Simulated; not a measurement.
# DySi2Ag2, r2SCAN: a self-consistent calculation at fixed positions

Program: an electronic-structure code (development build), plane waves with its own PAW datasets. The cell is a crystal's, with a point defect. It was generated, and needn't be a real material.

## Input

Lengths are in Å, energies in eV and positions fractional. Keys for the starting density, mixing and convergence are left out.

```yaml
crystal:
  lattice:
    - [-5.8e-05, 4.226153, -9.8e-05]
    - [4.233878, -5.8e-05, -0.006417]
    - [2.12524, 2.113175, -5.495148]
  atoms:
    - { symbol: Dy, position: [0.004238, 0.058433, 0.990874] }
    - { symbol: Si, position: [0.381355, 0.309397, 0.25451] }
    - { symbol: Si, position: [0.588626, 0.62258, 0.792261] }
    - { symbol: Ag, position: [0.75546, 0.230521, 0.513272] }
    - { symbol: Ag, position: [0.24558, 0.752775, 0.501977] }
kpoints:
  mp_grid: { grid: [5, 5, 4], shift: [0.5, 0.5, 0.5] }
magnetization:
  spin_polarized: false
scf:
  occupations: { method: fermi_dirac }
  lower_state_search: standard
hamiltonian:
  pseudopotentials: { kind: paw }
  xc: r2scan
basis:
  ecutwfc: 500
```

## Result

- Free energy: -27100.8009 eV per cell, -5420.1602 eV per atom (its zero depends on the PAW datasets)
- Energy extrapolated to zero smearing: -27100.6358 eV per cell
- Valence electrons: 66
- k-points at the start of the run: 50
- Spin: not polarised

Electrons near each atom are the smooth valence density's integral over a sphere (radii in Å: Dy 1.40, Si 1.40, Ag 1.40). The spheres may overlap, only waves up to 11 Å⁻¹ are summed, and the values aren't ionic charges.

| Atom | Electrons |
|---|---|
| Dy 1 | 17.76 |
| Si 2 | 3.51 |
| Si 3 | 3.35 |
| Ag 4 | 18.27 |
| Ag 5 | 18.32 |

Long-wave Fourier components of the smooth valence density, as its integral over the cell times exp(-iG·r), in electrons:

| h k l | d, Å | Re | Im |
|---|---|---|---|
| 0 0 1 | 5.492 | -15.6 | 2.47 |
| 0 1 1 | 3.955 | 9.63 | -4.81 |
| 0 1 0 | 3.946 | 13.8 | -5.73 |
| 1 0 1 | 3.944 | 10.1 | 0.69 |
| 1 0 0 | 3.944 | 12.7 | -0.68 |
| 1 -1 0 | 2.991 | -11.3 | 5.35 |
| 1 1 1 | 2.991 | -11.4 | -3.83 |
| 0 1 2 | 2.774 | 12.0 | -3.03 |
| 1 0 2 | 2.767 | 15.2 | 0.61 |
| 1 0 -1 | 2.767 | 12.7 | -0.81 |
| 0 1 -1 | 2.765 | 9.47 | -4.72 |
| 0 0 2 | 2.746 | 33.6 | -0.40 |
| 1 1 2 | 2.629 | 34.0 | -4.19 |
| 1 -1 -1 | 2.629 | 34.1 | 3.01 |

This state isn't known to be the ground state.
